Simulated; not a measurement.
# Pr4Pb2Zn10, a composed functional: a self-consistent calculation at fixed positions

Program: an electronic-structure code (development build), plane waves with its own PAW datasets. The cell is disordered. It was generated, and needn't be a real material.

## Input

Lengths are in Å, energies in eV and positions fractional. Keys for the starting density, mixing and convergence are left out.

```yaml
crystal:
  lattice:
    - [7.742655, 1.162284, 1.851995]
    - [0.581639, 7.298107, -0.092186]
    - [0.044023, -0.486102, 7.073664]
  atoms:
    - { symbol: Pr, position: [0.803664, 0.54498, 0.17281] }
    - { symbol: Pr, position: [0.094443, 0.774758, 0.367871] }
    - { symbol: Pr, position: [0.725449, 0.221477, 0.814948] }
    - { symbol: Pr, position: [0.256011, 0.18203, 0.243664] }
    - { symbol: Pb, position: [0.983256, 0.449138, 0.606161] }
    - { symbol: Pb, position: [0.021334, 0.753646, 0.839758] }
    - { symbol: Zn, position: [0.525549, 0.341821, 0.396626] }
    - { symbol: Zn, position: [0.180375, 0.404944, 0.910542] }
    - { symbol: Zn, position: [0.454699, 0.734377, 0.081314] }
    - { symbol: Zn, position: [0.000949, 0.084401, 0.032177] }
    - { symbol: Zn, position: [0.754089, 0.020025, 0.299748] }
    - { symbol: Zn, position: [0.378445, 0.618907, 0.768235] }
    - { symbol: Zn, position: [0.680126, 0.699796, 0.609852] }
    - { symbol: Zn, position: [0.459612, 0.011816, 0.762118] }
    - { symbol: Zn, position: [0.485793, 0.88012, 0.408626] }
    - { symbol: Zn, position: [0.166141, 0.117265, 0.681774] }
kpoints:
  mp_grid: { grid: [3, 3, 3], shift: [0.0, 0.0, 0.5] }
magnetization:
  spin_polarized: false
scf:
  occupations: { method: gaussian, width: 0.0356 }
  lower_state_search: "off"
hamiltonian:
  pseudopotentials: { kind: paw }
  xc:
    exchange: { pbe: { weight: 1.0, kappa: 1.126, mu: 0.2481 } }
    correlation: lyp
basis:
  ecutwfc: 420
```

## Result

- Free energy: -85110.9887 eV per cell, -5319.4368 eV per atom (its zero depends on the PAW datasets)
- Energy extrapolated to zero smearing: -85110.9590 eV per cell
- Valence electrons: 200
- k-points at the start of the run: 14
- Spin: not polarised

Electrons near each atom are the smooth valence density's integral over a sphere (radii in Å: Pr 1.40, Pb 1.40, Zn 1.40). The spheres may overlap, only waves up to 11 Å⁻¹ are summed, and the values aren't ionic charges.

| Atom | Electrons |
|---|---|
| Pr 1 | 10.47 |
| Pr 2 | 10.44 |
| Pr 3 | 10.42 |
| Pr 4 | 10.47 |
| Pb 5 | 12.32 |
| Pb 6 | 12.26 |
| Zn 7 | 11.08 |
| Zn 8 | 11.30 |
| Zn 9 | 11.19 |
| Zn 10 | 11.38 |
| Zn 11 | 11.20 |
| Zn 12 | 11.21 |
| Zn 13 | 11.26 |
| Zn 14 | 11.28 |
| Zn 15 | 11.34 |
| Zn 16 | 11.34 |

Long-wave Fourier components of the smooth valence density, as its integral over the cell times exp(-iG·r), in electrons:

| h k l | d, Å | Re | Im |
|---|---|---|---|
| 1 0 0 | 7.603 | 0.75 | -7.73 |
| 0 1 0 | 7.080 | 6.41 | 7.53 |
| 0 0 1 | 6.843 | -3.30 | 13.6 |
| 1 1 0 | 5.952 | -11.9 | -13.8 |
| 1 0 1 | 5.868 | 27.2 | -1.64 |
| 0 1 -1 | 5.294 | -1.48 | 6.41 |
| 1 1 1 | 4.683 | 19.3 | -5.39 |
| 1 -1 0 | 4.649 | -2.11 | 8.66 |
| 0 1 1 | 4.616 | -1.22 | -14.0 |
| 1 0 -1 | 4.552 | 1.49 | -17.4 |
| 1 -1 1 | 4.369 | -0.60 | 5.79 |
| 1 1 -1 | 4.321 | 12.5 | 5.80 |
| 2 0 0 | 3.802 | 18.9 | -8.94 |
| 2 1 0 | 3.750 | -6.11 | 19.3 |

This state isn't known to be the ground state.
